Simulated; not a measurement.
# Br5ClPr2, PBE: a self-consistent calculation at fixed positions

Program: an electronic-structure code (development build), plane waves with its own PAW datasets. The cell is a crystal's, with a point defect. It was generated, and needn't be a real material.

## Input

Lengths are in Å, energies in eV and positions fractional. Keys for the starting density, mixing and convergence are left out.

```yaml
crystal:
  lattice:
    - [3.917344, 6.847966, 0.00058]
    - [-3.97465, 6.881051, -0.013343]
    - [0.007759, -0.004106, 4.399794]
  atoms:
    - { symbol: Br, position: [0.330869, 0.06533, 0.264033] }
    - { symbol: Br, position: [0.94109, 0.39413, 0.77383] }
    - { symbol: Br, position: [0.592538, 0.36667, 0.240161] }
    - { symbol: Br, position: [0.694555, 0.964884, 0.743353] }
    - { symbol: Br, position: [0.057006, 0.656677, 0.284762] }
    - { symbol: Cl, position: [0.37808, 0.699002, 0.698627] }
    - { symbol: Pr, position: [0.65663, 0.631909, 0.326626] }
    - { symbol: Pr, position: [0.320136, 0.368444, 0.873968] }
kpoints:
  mp_grid: { grid: [3, 3, 4], shift: [0.5, 0.0, 0.5] }
magnetization:
  spin_polarized: true
scf:
  occupations: { method: gaussian, width: 0.0923 }
hamiltonian:
  pseudopotentials: { kind: paw }
  xc: pbe
total_charge: 1
basis:
  ecutwfc: 420
```

## Result

- Free energy: -28882.8991 eV per cell, -3610.3624 eV per atom (its zero depends on the PAW datasets)
- Energy extrapolated to zero smearing: -28882.8735 eV per cell
- Valence electrons: 67
- k-points at the start of the run: 18
- Spin: collinear
- Total spin moment of the cell: about 3.0 μB

Electrons near each atom are the smooth valence density's integral over a sphere (radii in Å: Br 1.40, Cl 1.28, Pr 1.40). The spheres may overlap, only waves up to 11 Å⁻¹ are summed, and the values aren't ionic charges. The spin moments are the program's own, from other spheres that don't overlap.

| Atom | Electrons | Spin moment, μB |
|---|---|---|
| Br 1 | 6.01 | -0.14 |
| Br 2 | 6.08 | -0.06 |
| Br 3 | 6.30 | -0.05 |
| Br 4 | 5.94 | -0.24 |
| Br 5 | 6.02 | -0.09 |
| Cl 6 | 6.22 | -0.05 |
| Pr 7 | 10.42 | 1.71 |
| Pr 8 | 10.29 | 1.80 |

Long-wave Fourier components of the smooth valence density, as its integral over the cell times exp(-iG·r), in electrons:

| h k l | d, Å | Re | Im |
|---|---|---|---|
| 0 1 0 | 6.867 | -16.7 | 1.71 |
| 1 1 0 | 6.864 | -7.58 | 0.23 |
| 1 0 0 | 6.817 | -13.4 | -1.33 |
| 0 0 1 | 4.400 | -0.23 | -1.17 |
| 1 2 0 | 3.973 | 2.08 | 5.06 |
| 1 -1 0 | 3.946 | 4.96 | -0.02 |
| 2 1 0 | 3.945 | 2.91 | 3.02 |
| 0 1 -1 | 3.711 | -5.91 | -10.2 |
| 1 1 -1 | 3.707 | 4.53 | 7.96 |
| 1 1 1 | 3.701 | -8.26 | 6.85 |
| 1 0 1 | 3.700 | 5.50 | -3.41 |
| 0 1 1 | 3.698 | 3.25 | -7.16 |
| 1 0 -1 | 3.693 | -4.48 | -7.68 |
| 0 2 0 | 3.433 | 0.70 | -0.01 |

This state isn't known to be the ground state. An open f shell has many self-consistent states, and a run often ends in a higher one.
